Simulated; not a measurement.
# Ca2Cl2F2, r2SCAN: a self-consistent calculation at fixed positions

Program: an electronic-structure code (development build), plane waves with its own PAW datasets. The cell is disordered. It was generated, and needn't be a real material.

## Input

Lengths are in Å, energies in eV and positions fractional. Keys for the starting density, mixing and convergence are left out.

```yaml
crystal:
  lattice:
    - [5.654832, -0.539445, -0.398307]
    - [0.768207, 4.049441, 0.136045]
    - [0.175858, -0.918015, 4.624816]
  atoms:
    - { symbol: Ca, position: [0.235393, 0.900152, 0.279791] }
    - { symbol: Ca, position: [0.67224, 0.875893, 0.756768] }
    - { symbol: Cl, position: [0.140132, 0.497538, 0.74628] }
    - { symbol: Cl, position: [0.882452, 0.440863, 0.279402] }
    - { symbol: F, position: [0.401101, 0.340104, 0.028967] }
    - { symbol: F, position: [0.098461, 0.015147, 0.792903] }
kpoints:
  mp_grid: { grid: [3, 5, 4], shift: [0.5, 0.0, 0.0] }
magnetization:
  spin_polarized: false
scf:
  occupations: { method: fermi_dirac }
  lower_state_search: "off"
hamiltonian:
  pseudopotentials: { kind: paw }
  xc: r2scan
basis:
  ecutwfc: 500
```

## Result

- Free energy: -7434.6928 eV per cell, -1239.1155 eV per atom (its zero depends on the PAW datasets)
- Energy extrapolated to zero smearing: -7434.6572 eV per cell
- Valence electrons: 48
- k-points at the start of the run: 31
- Spin: not polarised

Electrons near each atom are the smooth valence density's integral over a sphere (radii in Å: Ca 1.40, Cl 1.28, F 0.96). The spheres may overlap, only waves up to 11 Å⁻¹ are summed, and the values aren't ionic charges.

| Atom | Electrons |
|---|---|
| Ca 1 | 8.36 |
| Ca 2 | 8.28 |
| Cl 3 | 6.44 |
| Cl 4 | 6.29 |
| F 5 | 6.73 |
| F 6 | 6.76 |

Long-wave Fourier components of the smooth valence density, as its integral over the cell times exp(-iG·r), in electrons:

| h k l | d, Å | Re | Im |
|---|---|---|---|
| 1 0 0 | 5.671 | 5.11 | -9.24 |
| 0 0 1 | 4.664 | 5.86 | 5.12 |
| 0 1 0 | 4.060 | 3.67 | 1.13 |
| 1 0 1 | 3.603 | -7.21 | -1.66 |
| 1 0 -1 | 3.601 | -1.64 | -5.04 |
| 1 1 0 | 3.449 | -2.27 | -1.24 |
| 0 1 -1 | 3.321 | 1.16 | -10.5 |
| 1 -1 0 | 3.171 | 2.89 | -2.95 |
| 1 1 -1 | 2.961 | 7.33 | 11.4 |
| 0 1 1 | 2.856 | -3.61 | 0.10 |
| 2 0 0 | 2.836 | -5.10 | -5.26 |
| 1 -1 1 | 2.780 | -3.73 | 6.97 |
| 1 1 1 | 2.618 | -5.39 | 0.50 |
| 1 -1 -1 | 2.489 | 15.9 | -9.14 |

This state isn't known to be the ground state.
